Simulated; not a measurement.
# In2CdS4, BLYP: a self-consistent calculation at fixed positions

Program: an electronic-structure code (development build), plane waves with its own PAW datasets. The cell is a known structure type with other elements put in, then strained and with its atoms displaced. It was generated, and needn't be a real material.

## Input

Lengths are in Å, energies in eV and positions fractional. Keys for the starting density, mixing and convergence are left out.

```yaml
crystal:
  lattice:
    - [0.025071, 5.739653, 0.071644]
    - [5.936583, 0.025071, -0.135207]
    - [3.102964, 2.817643, -5.185148]
  atoms:
    - { symbol: In, position: [0.487526, 0.476291, 0.054982] }
    - { symbol: In, position: [0.737859, 0.248566, 0.51125] }
    - { symbol: Cd, position: [0.968596, 0.993125, 0.016755] }
    - { symbol: S, position: [0.436358, 0.391764, 0.681322] }
    - { symbol: S, position: [0.555512, 0.109061, 0.305526] }
    - { symbol: S, position: [0.877537, 0.84058, 0.748237] }
    - { symbol: S, position: [0.079496, 0.613644, 0.312669] }
kpoints:
  mp_grid: { grid: [4, 4, 4], shift: [0.5, 0.5, 0.0] }
magnetization:
  spin_polarized: false
scf:
  occupations: { method: fermi_dirac }
  lower_state_search: "off"
hamiltonian:
  pseudopotentials: { kind: paw }
  xc: blyp
basis:
  ecutwfc: 420
```

## Result

- Free energy: -23125.4866 eV per cell, -3303.6409 eV per atom (its zero depends on the PAW datasets)
- Energy extrapolated to zero smearing: -23125.4866 eV per cell
- Valence electrons: 70
- k-points at the start of the run: 32
- Spin: not polarised

Electrons near each atom are the smooth valence density's integral over a sphere (radii in Å: In 1.40, Cd 1.40, S 1.32). The spheres may overlap, only waves up to 11 Å⁻¹ are summed, and the values aren't ionic charges.

| Atom | Electrons |
|---|---|
| In 1 | 11.64 |
| In 2 | 12.01 |
| Cd 3 | 18.68 |
| S 4 | 5.55 |
| S 5 | 5.52 |
| S 6 | 5.35 |
| S 7 | 5.39 |

Long-wave Fourier components of the smooth valence density, as the integral over the cell of the density times exp(-iG·r), in electrons:

| h k l | d, Å | Re | Im |
|---|---|---|---|
| 0 1 1 | 5.247 | 8.02 | 11.5 |
| 0 0 1 | 5.148 | 11.0 | -4.27 |
| 1 0 0 | 5.067 | 4.38 | 13.5 |
| 0 1 0 | 5.039 | 5.86 | -9.96 |
| 1 0 1 | 4.959 | 6.62 | -5.15 |
| 1 1 1 | 4.144 | 15.6 | 0.88 |
| 1 -1 0 | 4.105 | 15.6 | -3.03 |
| 1 -1 -1 | 3.291 | 30.5 | -3.39 |
| 1 1 2 | 3.251 | 29.4 | -15.2 |
| 1 1 0 | 3.206 | 27.5 | 16.8 |
| 1 -1 1 | 3.133 | 29.5 | 8.88 |
| 0 1 2 | 3.033 | 4.22 | -5.37 |
| 1 0 -1 | 2.979 | 9.22 | -5.66 |
| 0 2 1 | 2.966 | 18.2 | -1.66 |

This state isn't known to be the ground state.
